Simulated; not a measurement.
# RbNbO3, B3LYP: a self-consistent calculation at fixed positions

Program: an electronic-structure code (development build), plane waves with its own PAW datasets. The cell is strained, with displaced atoms. It was generated, and needn't be a real material.

## Input

Lengths are in Å, energies in eV and positions fractional. Keys for the starting density, mixing and convergence are left out.

```yaml
crystal:
  lattice:
    - [-4.106872, 0.000559, 0.000979]
    - [-0.000311, -2.992078, 3.014962]
    - [-0.001126, 2.992759, 3.015638]
  atoms:
    - { symbol: Rb, position: [0.04308, 0.006546, 0.058872] }
    - { symbol: Nb, position: [0.47389, 0.547007, 0.498825], spin: 1.0 }
    - { symbol: O, position: [0.021419, 0.558117, 0.585985] }
    - { symbol: O, position: [0.499526, 0.064878, 0.57762] }
    - { symbol: O, position: [0.50517, 0.517873, 0.056935] }
kpoints:
  mp_grid: { grid: [3, 3, 3], shift: [0, 0, 0] }
magnetization:
  spin_polarized: true
scf:
  occupations: { method: fermi_dirac }
hamiltonian:
  pseudopotentials: { kind: paw }
  xc: b3lyp
basis:
  ecutwfc: 420
```

## Result

The hybrid ran on the mesh above. Its free energy and density were then corrected to a 5×4×4 mesh, by adding the change that a BLYP run showed between the two meshes.

- Free energy: -9555.6020 eV per cell, -1911.1204 eV per atom (its zero depends on the PAW datasets)
- Valence electrons: 40
- k-points at the start of the run: 14
- Spin: collinear, with every site's spin moment under 0.01 μB

Electrons near each atom are the smooth valence density's integral over a sphere (radii in Å: Rb 1.40, Nb 1.40, O 0.95). The spheres may overlap, only waves up to 11 Å⁻¹ are summed, and the values aren't ionic charges.

| Atom | Electrons |
|---|---|
| Rb 1 | 7.55 |
| Nb 2 | 11.52 |
| O 3 | 5.74 |
| O 4 | 5.67 |
| O 5 | 5.72 |

Long-wave Fourier components of the smooth valence density, as the integral over the cell of the density times exp(-iG·r), in electrons:

| h k l | d, Å | Re | Im |
|---|---|---|---|
| 0 0 1 | 4.248 | -7.52 | 1.14 |
| 0 1 0 | 4.247 | -7.75 | 2.63 |
| 1 0 0 | 4.107 | -8.16 | -3.52 |
| 0 1 1 | 3.015 | 6.07 | -1.42 |
| 0 1 -1 | 2.992 | 5.69 | -1.31 |
| 1 0 1 | 2.954 | 5.96 | 1.18 |
| 1 1 0 | 2.953 | 6.65 | 1.26 |
| 1 -1 0 | 2.952 | 5.69 | -0.52 |
| 1 0 -1 | 2.952 | 5.99 | 0.31 |
| 1 1 1 | 2.431 | 4.91 | -9.48 |
| 1 -1 -1 | 2.430 | 6.98 | 5.52 |
| 1 -1 1 | 2.419 | 9.01 | -6.52 |
| 1 1 -1 | 2.418 | 9.26 | 2.14 |
| 0 0 2 | 2.124 | 11.6 | -9.26 |

This state isn't known to be the ground state.
